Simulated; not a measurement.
# Ca2Cr2O8, r2SCAN: a self-consistent calculation at fixed positions

Program: an electronic-structure code (development build), plane waves with its own PAW datasets. The cell matches entry 1010939 of the Crystallography Open Database, at 1.000 times its volume per atom.

## Input

Lengths are in Å, energies in eV and positions fractional. Keys for the starting density, mixing and convergence are left out.

```yaml
crystal:
  lattice:
    - [-3.62539254, 3.62539254, 3.17034327]
    - [3.62539254, -3.62539254, 3.17034327]
    - [3.62539254, 3.62539254, -3.17034327]
  atoms:
    - { symbol: Ca, position: [0.0, 0.0, 0.0] }
    - { symbol: Ca, position: [0.75, 0.25, 0.5] }
    - { symbol: Cr, position: [0.5, 0.5, 0.0] }
    - { symbol: Cr, position: [0.25, 0.75, 0.5] }
    - { symbol: O, position: [0.51, 0.34, 0.17] }
    - { symbol: O, position: [0.09, 0.42, 0.33] }
    - { symbol: O, position: [0.17, 0.34, 0.83] }
    - { symbol: O, position: [0.09, 0.76, 0.67] }
    - { symbol: O, position: [0.24, 0.91, 0.33] }
    - { symbol: O, position: [0.66, 0.49, 0.83] }
    - { symbol: O, position: [0.58, 0.91, 0.67] }
    - { symbol: O, position: [0.66, 0.83, 0.17] }
kpoints:
  mp_grid: { grid: [4, 4, 4], shift: [0.0, 0.0, 0.0] }
magnetization:
  spin_polarized: false
scf:
  occupations: { method: fermi_dirac }
  lower_state_search: "off"
hamiltonian:
  pseudopotentials: { kind: paw }
  xc: r2scan
basis:
  ecutwfc: 500
```

## Result

- Free energy: -14966.3870 eV per cell, -1247.1989 eV per atom (its zero depends on the PAW datasets)
- Energy extrapolated to zero smearing: -14966.3870 eV per cell
- Valence electrons: 96
- k-points at the start of the run: 13
- Spin: not polarised

Electrons near each atom are the smooth valence density's integral over a sphere (radii in Å: Ca 1.40, Cr 1.40, O 0.95). The spheres may overlap, only waves up to 11 Å⁻¹ are summed, and the values aren't ionic charges.

| Atom | Electrons |
|---|---|
| Ca 1 | 8.41 |
| Ca 2 | 8.41 |
| Cr 3 | 17.72 |
| Cr 4 | 17.72 |
| O 5 | 5.80 |
| O 6 | 5.80 |
| O 7 | 5.80 |
| O 8 | 5.80 |
| O 9 | 5.80 |
| O 10 | 5.80 |
| O 11 | 5.80 |
| O 12 | 5.80 |

Long-wave Fourier components of the smooth valence density, as its integral over the cell times exp(-iG·r), in electrons:

| h k l | d, Å | Re | Im |
|---|---|---|---|
| 1 0 0 | 4.773 | -7.81 | -7.81 |
| 0 1 0 | 4.773 | -7.81 | 7.81 |
| 0 1 -1 | 4.773 | -7.81 | -7.81 |
| 1 0 -1 | 4.773 | -7.81 | 7.81 |
| 1 -1 1 | 3.625 | 42.3 | 0.00 |
| 1 -1 -1 | 3.625 | 42.3 | 0.00 |
| 1 0 1 | 2.887 | -10.7 | 10.7 |
| 0 1 1 | 2.887 | -10.7 | -10.7 |
| 0 1 -2 | 2.887 | -10.7 | 10.7 |
| 1 0 -2 | 2.887 | -10.7 | -10.7 |
| 1 -2 0 | 2.887 | -10.7 | 10.7 |
| 1 -2 1 | 2.887 | -10.7 | -10.7 |
| 2 -1 0 | 2.887 | -10.7 | 10.7 |
| 2 -1 -1 | 2.887 | -10.7 | -10.7 |

This state isn't known to be the ground state.
